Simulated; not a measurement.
# MnCl2As2H4, PBE +U: a self-consistent calculation at fixed positions

Program: an electronic-structure code (development build), plane waves with its own PAW datasets. The cell is a known structure type with other elements put in, at an estimated volume. It was generated, and needn't be a real material.

## Input

Lengths are in Å, energies in eV and positions fractional. Keys for the starting density, mixing and convergence are left out.

```yaml
crystal:
  lattice:
    - [3.98465466, 4.73275197, 0.0]
    - [3.98465466, -4.73275197, 0.0]
    - [0.59846685, 0.0, -3.92476409]
  atoms:
    - { symbol: Mn, position: [0.0, 0.0, 0.0], spin: 4.5 }
    - { symbol: Cl, position: [0.24089, 0.24089, 0.4415], spin: 0.0 }
    - { symbol: Cl, position: [0.75911, 0.75911, 0.5585], spin: 0.0 }
    - { symbol: As, position: [0.24432, 0.75568, 0.0], spin: 0.0 }
    - { symbol: As, position: [0.75568, 0.24432, 0.0], spin: 0.0 }
    - { symbol: H, position: [0.408189, 0.786764, 0.889308], spin: 0.0 }
    - { symbol: H, position: [0.213236, 0.591811, 0.110692], spin: 0.0 }
    - { symbol: H, position: [0.591811, 0.213236, 0.110692], spin: 0.0 }
    - { symbol: H, position: [0.786764, 0.408189, 0.889308], spin: 0.0 }
kpoints:
  mp_grid: { grid: [3, 3, 5], shift: [0.0, 0.0, 0.5] }
magnetization:
  spin_polarized: true
scf:
  occupations: { method: fermi_dirac, width: 0.0193 }
  lower_state_search: "off"
hamiltonian:
  pseudopotentials: { kind: paw }
  xc: pbe
  hubbard:
    projectors: all-electron-ortho-atomic
    sites: [{ species: Mn, l: d, u_eff: 3.81 }]
basis:
  ecutwfc: 420
```

## Result

- Free energy: -15813.9398 eV per cell, -1757.1044 eV per atom (its zero depends on the PAW datasets)
- Energy extrapolated to zero smearing: -15813.9381 eV per cell
- Valence electrons: 63
- k-points at the start of the run: 16
- Spin: collinear
- Total spin moment of the cell: about 3.0 μB

Electrons near each atom are the smooth valence density's integral over a sphere (radii in Å: Mn 1.40, Cl 1.28, As 1.40, H 0.66). The spheres may overlap, only waves up to 11 Å⁻¹ are summed, and the values aren't ionic charges. The spin moments are the program's own, from other spheres that don't overlap.

| Atom | Electrons | Spin moment, μB |
|---|---|---|
| Mn 1 | 14.09 | 4.13 |
| Cl 2 | 6.18 | -0.04 |
| Cl 3 | 6.18 | -0.04 |
| As 4 | 15.30 | 0.00 |
| As 5 | 15.30 | 0.00 |
| H 6 | 1.46 | 0.00 |
| H 7 | 1.46 | 0.00 |
| H 8 | 1.46 | 0.00 |
| H 9 | 1.46 | 0.00 |

Eigenvalues of the Hubbard occupation matrices (spin up; spin down):

- Mn 1 3d: 0.94 0.97 0.99 1.00 1.00; 0.01 0.02 0.07 0.08 0.20

Long-wave Fourier components of the smooth valence density, as its integral over the cell times exp(-iG·r), in electrons:

| h k l | d, Å | Re | Im |
|---|---|---|---|
| 0 1 0 | 6.055 | 13.9 | 0.00 |
| 1 0 0 | 6.055 | 13.9 | 0.00 |
| 1 -1 0 | 4.733 | -4.01 | 0.00 |
| 1 1 0 | 3.939 | 26.7 | 0.00 |
| 0 0 1 | 3.925 | 28.5 | 0.00 |
| 0 1 1 | 3.483 | 7.33 | 0.00 |
| 1 0 1 | 3.483 | 7.33 | 0.00 |
| 0 1 -1 | 3.132 | 13.4 | 0.00 |
| 1 0 -1 | 3.132 | 13.4 | 0.00 |
| 0 2 0 | 3.028 | -17.7 | 0.00 |
| 2 0 0 | 3.028 | -17.7 | 0.00 |
| 1 -1 1 | 3.021 | -18.1 | 0.00 |
| 1 -1 -1 | 3.021 | -18.1 | 0.00 |
| 1 1 1 | 3.017 | 39.4 | 0.00 |

This state isn't known to be the ground state.
